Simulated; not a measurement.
# P2Be2Li2, a composed functional: a self-consistent calculation at fixed positions

Program: an electronic-structure code (development build), plane waves with its own PAW datasets. The cell is a crystal's, with a point defect. It was generated, and needn't be a real material.

## Input

Lengths are in Å, energies in eV and positions fractional. Keys for the starting density, mixing and convergence are left out.

```yaml
crystal:
  lattice:
    - [3.592957, 0.017936, 0.011865]
    - [0.017936, 3.590349, -0.002044]
    - [0.019786, -0.003409, 6.067587]
  atoms:
    - { symbol: P, position: [0.995987, 0.990706, 0.02804] }
    - { symbol: Be, position: [0.533371, 0.488805, 0.006204] }
    - { symbol: Li, position: [0.526755, 0.954497, 0.683856] }
    - { symbol: Li, position: [0.941618, 0.574002, 0.322841] }
    - { symbol: P, position: [0.521203, 0.05661, 0.187718] }
    - { symbol: Be, position: [0.054958, 0.533306, 0.806897] }
kpoints:
  mp_grid: { grid: [5, 5, 3], shift: [0.5, 0.5, 0.0] }
magnetization:
  spin_polarized: false
scf:
  occupations: { method: fermi_dirac }
  lower_state_search: "off"
hamiltonian:
  pseudopotentials: { kind: paw }
  xc: { exchange: { b88: 0.2, pbe: 0.8 }, correlation: lda }
basis:
  ecutwfc: 420
```

## Result

- Free energy: -2147.6625 eV per cell, -357.9438 eV per atom (its zero depends on the PAW datasets)
- Energy extrapolated to zero smearing: -2147.6264 eV per cell
- Valence electrons: 20
- k-points at the start of the run: 38
- Spin: not polarised

Electrons near each atom are the smooth valence density's integral over a sphere (radii in Å: P 1.39, Be 1.31, Li 1.40). The spheres may overlap, only waves up to 11 Å⁻¹ are summed, and the values aren't ionic charges.

| Atom | Electrons |
|---|---|
| P 1 | 5.43 |
| Be 2 | 2.55 |
| Li 3 | 2.70 |
| Li 4 | 2.92 |
| P 5 | 5.50 |
| Be 6 | 2.09 |

Long-wave Fourier components of the smooth valence density, as the integral over the cell of the density times exp(-iG·r), in electrons:

| h k l | d, Å | Re | Im |
|---|---|---|---|
| 0 0 1 | 6.067 | 5.20 | -2.82 |
| 1 0 0 | 3.593 | -0.21 | 1.38 |
| 0 1 0 | 3.590 | 3.12 | 0.93 |
| 1 0 1 | 3.100 | 1.54 | -1.39 |
| 0 1 -1 | 3.091 | 2.24 | -1.16 |
| 0 1 1 | 3.088 | 1.17 | -0.33 |
| 1 0 -1 | 3.083 | -0.16 | 0.99 |
| 0 0 2 | 3.034 | -1.89 | -1.51 |
| 1 1 0 | 2.552 | -3.07 | 0.92 |
| 1 -1 0 | 2.527 | -2.56 | -0.89 |
| 1 1 1 | 2.356 | 2.81 | 0.75 |
| 1 1 -1 | 2.349 | 1.48 | -0.05 |
| 1 -1 1 | 2.337 | -0.21 | 0.17 |
| 1 -1 -1 | 2.328 | 3.71 | -0.06 |

This state isn't known to be the ground state.
